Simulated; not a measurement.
# Zr4P8, PBE: a self-consistent calculation at fixed positions

Program: an electronic-structure code (development build), plane waves with its own PAW datasets. The cell is a known structure type with other elements put in, then strained and with its atoms displaced. It was generated, and needn't be a real material.

## Input

Lengths are in Å, energies in eV and positions fractional. Keys for the starting density, mixing and convergence are left out.

```yaml
crystal:
  lattice:
    - [8.518959, -0.208252, -0.084316]
    - [-0.156898, 6.442903, 0.083293]
    - [-0.034457, 0.04518, 3.643619]
  atoms:
    - { symbol: Zr, position: [0.83933, 0.235862, 0.245858] }
    - { symbol: Zr, position: [0.162175, 0.772163, 0.746558] }
    - { symbol: Zr, position: [0.347294, 0.282116, 0.736383] }
    - { symbol: Zr, position: [0.664038, 0.730978, 0.243442] }
    - { symbol: P, position: [0.150325, 0.083532, 0.255588] }
    - { symbol: P, position: [0.846029, 0.921406, 0.743427] }
    - { symbol: P, position: [0.647966, 0.411694, 0.761895] }
    - { symbol: P, position: [0.351096, 0.58245, 0.239963] }
    - { symbol: P, position: [0.536412, 0.123274, 0.248081] }
    - { symbol: P, position: [0.462192, 0.874873, 0.73754] }
    - { symbol: P, position: [0.036991, 0.384237, 0.747763] }
    - { symbol: P, position: [0.958835, 0.631219, 0.265761] }
kpoints:
  mp_grid: { grid: [2, 3, 5], shift: [0.0, 0.0, 0.5] }
magnetization:
  spin_polarized: false
scf:
  occupations: { method: fermi_dirac }
  lower_state_search: "off"
hamiltonian:
  pseudopotentials: { kind: paw }
  xc: pbe
basis:
  ecutwfc: 420
```

## Result

- Free energy: -22792.0241 eV per cell, -1899.3353 eV per atom (its zero depends on the PAW datasets)
- Energy extrapolated to zero smearing: -22791.9898 eV per cell
- Valence electrons: 88
- k-points at the start of the run: 16
- Spin: not polarised

Electrons near each atom are the smooth valence density's integral over a sphere (radii in Å: Zr 1.40, P 1.39). The spheres may overlap, only waves up to 11 Å⁻¹ are summed, and the values aren't ionic charges.

| Atom | Electrons |
|---|---|
| Zr 1 | 10.23 |
| Zr 2 | 10.22 |
| Zr 3 | 10.21 |
| Zr 4 | 10.21 |
| P 5 | 4.57 |
| P 6 | 4.62 |
| P 7 | 4.66 |
| P 8 | 4.66 |
| P 9 | 4.71 |
| P 10 | 4.69 |
| P 11 | 4.68 |
| P 12 | 4.71 |

Long-wave Fourier components of the smooth valence density, as its integral over the cell times exp(-iG·r), in electrons:

| h k l | d, Å | Re | Im |
|---|---|---|---|
| 1 0 0 | 8.510 | -0.53 | 0.48 |
| 0 1 0 | 6.436 | -0.84 | 0.14 |
| 1 -1 0 | 5.257 | -0.10 | -0.26 |
| 1 1 0 | 5.018 | 0.58 | 0.84 |
| 2 0 0 | 4.255 | -7.10 | 0.67 |
| 0 0 1 | 3.642 | -0.59 | -0.02 |
| 2 -1 0 | 3.631 | -17.9 | 0.04 |
| 2 1 0 | 3.473 | 17.3 | -1.86 |
| 1 0 -1 | 3.371 | -17.7 | 1.46 |
| 1 0 1 | 3.326 | 17.1 | 0.53 |
| 0 2 0 | 3.218 | -20.3 | 1.64 |
| 0 1 1 | 3.204 | -0.32 | -0.08 |
| 0 1 -1 | 3.137 | -0.18 | 0.51 |
| 1 -2 0 | 3.059 | -1.83 | -0.23 |

This state isn't known to be the ground state.
